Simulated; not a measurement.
# Y3Rh3Mg3, PBE: a self-consistent calculation at fixed positions

Program: an electronic-structure code (development build), plane waves with its own PAW datasets. The cell is a known structure type with other elements put in, then strained and with its atoms displaced. It was generated, and needn't be a real material.

## Input

Lengths are in Å, energies in eV and positions fractional. Keys for the starting density, mixing and convergence are left out.

```yaml
crystal:
  lattice:
    - [3.433987, 6.561756, 0.073497]
    - [-3.879614, 6.819039, 0.050113]
    - [0.012631, 0.038548, 4.023058]
  atoms:
    - { symbol: "Y", position: [0.581864, 0.379373, 0.554832] }
    - { symbol: "Y", position: [0.395789, 0.997966, 0.496492] }
    - { symbol: "Y", position: [0.996901, 0.572224, 0.560651] }
    - { symbol: Rh, position: [0.366361, 0.308387, 0.004547] }
    - { symbol: Rh, position: [0.684752, 0.701573, 0.040696] }
    - { symbol: Rh, position: [0.977769, 0.050882, 0.46775] }
    - { symbol: Mg, position: [0.251209, 0.773946, 0.970255] }
    - { symbol: Mg, position: [0.710479, 0.04167, 0.98743] }
    - { symbol: Mg, position: [0.957097, 0.274626, 0.038773] }
kpoints:
  mp_grid: { grid: [3, 3, 5], shift: [0.0, 0.5, 0.5] }
magnetization:
  spin_polarized: false
scf:
  occupations: { method: fermi_dirac }
  lower_state_search: "off"
hamiltonian:
  pseudopotentials: { kind: paw }
  xc: pbe
basis:
  ecutwfc: 420
```

## Result

- Free energy: -36529.9159 eV per cell, -4058.8795 eV per atom (its zero depends on the PAW datasets)
- Energy extrapolated to zero smearing: -36529.8270 eV per cell
- Valence electrons: 114
- k-points at the start of the run: 23
- Spin: not polarised

Electrons near each atom are the smooth valence density's integral over a sphere (radii in Å: Y 1.40, Rh 1.40, Mg 1.40). The spheres may overlap, only waves up to 11 Å⁻¹ are summed, and the values aren't ionic charges.

| Atom | Electrons |
|---|---|
| Y 1 | 9.03 |
| Y 2 | 8.90 |
| Y 3 | 8.86 |
| Rh 4 | 16.37 |
| Rh 5 | 16.25 |
| Rh 6 | 16.32 |
| Mg 7 | 8.94 |
| Mg 8 | 9.39 |
| Mg 9 | 9.21 |

Long-wave Fourier components of the smooth valence density, as its integral over the cell times exp(-iG·r), in electrons:

| h k l | d, Å | Re | Im |
|---|---|---|---|
| 1 1 0 | 6.678 | 0.05 | -0.11 |
| 0 1 0 | 6.599 | 7.56 | -9.09 |
| 1 0 0 | 6.229 | -0.72 | 6.07 |
| 0 0 1 | 4.022 | 16.7 | -1.38 |
| 1 2 0 | 3.922 | 27.2 | -11.5 |
| 2 1 0 | 3.690 | 19.4 | -15.3 |
| 1 -1 0 | 3.650 | 11.6 | 2.18 |
| 1 1 1 | 3.475 | -19.1 | 5.62 |
| 0 1 1 | 3.439 | -9.26 | -0.72 |
| 0 1 -1 | 3.430 | -7.68 | 6.90 |
| 1 1 -1 | 3.417 | -7.29 | 3.03 |
| 1 0 1 | 3.403 | -11.8 | 0.34 |
| 1 0 -1 | 3.356 | -17.7 | 4.98 |
| 2 2 0 | 3.339 | 8.44 | -1.90 |

This state isn't known to be the ground state.
